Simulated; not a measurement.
# NaCrSe2, r2SCAN +U: a self-consistent calculation at fixed positions

Program: an electronic-structure code (development build), plane waves with its own PAW datasets. The cell is strained, with displaced atoms. It was generated, and needn't be a real material.

## Input

Lengths are in Å, energies in eV and positions fractional. Keys for the starting density, mixing and convergence are left out.

```yaml
crystal:
  lattice:
    - [1.923672, 3.38811, -0.031888]
    - [-1.829149, 3.333537, 0.022966]
    - [-0.130649, -2.249859, 6.992588]
  atoms:
    - { symbol: Na, position: [0.502177, 0.521038, 0.528002] }
    - { symbol: Cr, position: [0.980523, 0.974668, 0.007465] }
    - { symbol: Se, position: [0.27236, 0.273986, 0.801031] }
    - { symbol: Se, position: [0.701946, 0.763064, 0.216261] }
kpoints:
  mp_grid: { grid: [6, 6, 3], shift: [0.5, 0.5, 0.0] }
magnetization:
  spin_polarized: false
scf:
  occupations: { method: methfessel_paxton, width: 0.1269 }
  lower_state_search: "off"
hamiltonian:
  pseudopotentials: { kind: paw }
  xc: r2scan
  hubbard:
    projectors: all-electron-ortho-atomic
    sites: [{ species: Cr, l: d, u_eff: 2.93 }]
basis:
  ecutwfc: 500
```

## Result

- Free energy: -15826.7962 eV per cell, -3956.6990 eV per atom (its zero depends on the PAW datasets)
- Energy extrapolated to zero smearing: -15826.7960 eV per cell
- Valence electrons: 55
- k-points at the start of the run: 54
- Spin: not polarised

Electrons near each atom are the smooth valence density's integral over a sphere (radii in Å: Na 1.40, Cr 1.40, Se 1.40). The spheres may overlap, only waves up to 11 Å⁻¹ are summed, and the values aren't ionic charges.

| Atom | Electrons |
|---|---|
| Na 1 | 8.24 |
| Cr 2 | 13.01 |
| Se 3 | 15.14 |
| Se 4 | 15.07 |

Eigenvalues of the Hubbard occupation matrices (for one spin):

- Cr 2 3d: 0.07 0.19 0.36 0.76 0.98

Long-wave Fourier components of the smooth valence density, as the integral over the cell of the density times exp(-iG·r), in electrons:

| h k l | d, Å | Re | Im |
|---|---|---|---|
| 0 0 1 | 6.987 | 12.4 | 0.43 |
| 0 0 2 | 3.494 | -3.80 | -1.14 |
| 1 1 -1 | 3.318 | 2.22 | 2.99 |
| 1 0 0 | 3.261 | -2.21 | 0.86 |
| 0 1 0 | 3.209 | 1.99 | 2.51 |
| 1 1 0 | 3.197 | -5.95 | 2.50 |
| 1 0 -1 | 3.185 | -6.28 | -0.33 |
| 0 1 -1 | 3.071 | -5.65 | 3.59 |
| 1 1 -2 | 2.831 | 34.8 | 6.09 |
| 0 1 1 | 2.783 | 34.4 | -4.31 |
| 1 0 1 | 2.769 | 33.3 | -0.08 |
| 1 0 -2 | 2.635 | -3.60 | -1.40 |
| 1 1 1 | 2.619 | -7.48 | 4.87 |
| 0 1 -2 | 2.533 | -7.27 | 0.82 |

This state isn't known to be the ground state. Spin polarisation was switched off, and a magnetic state may lie much lower.
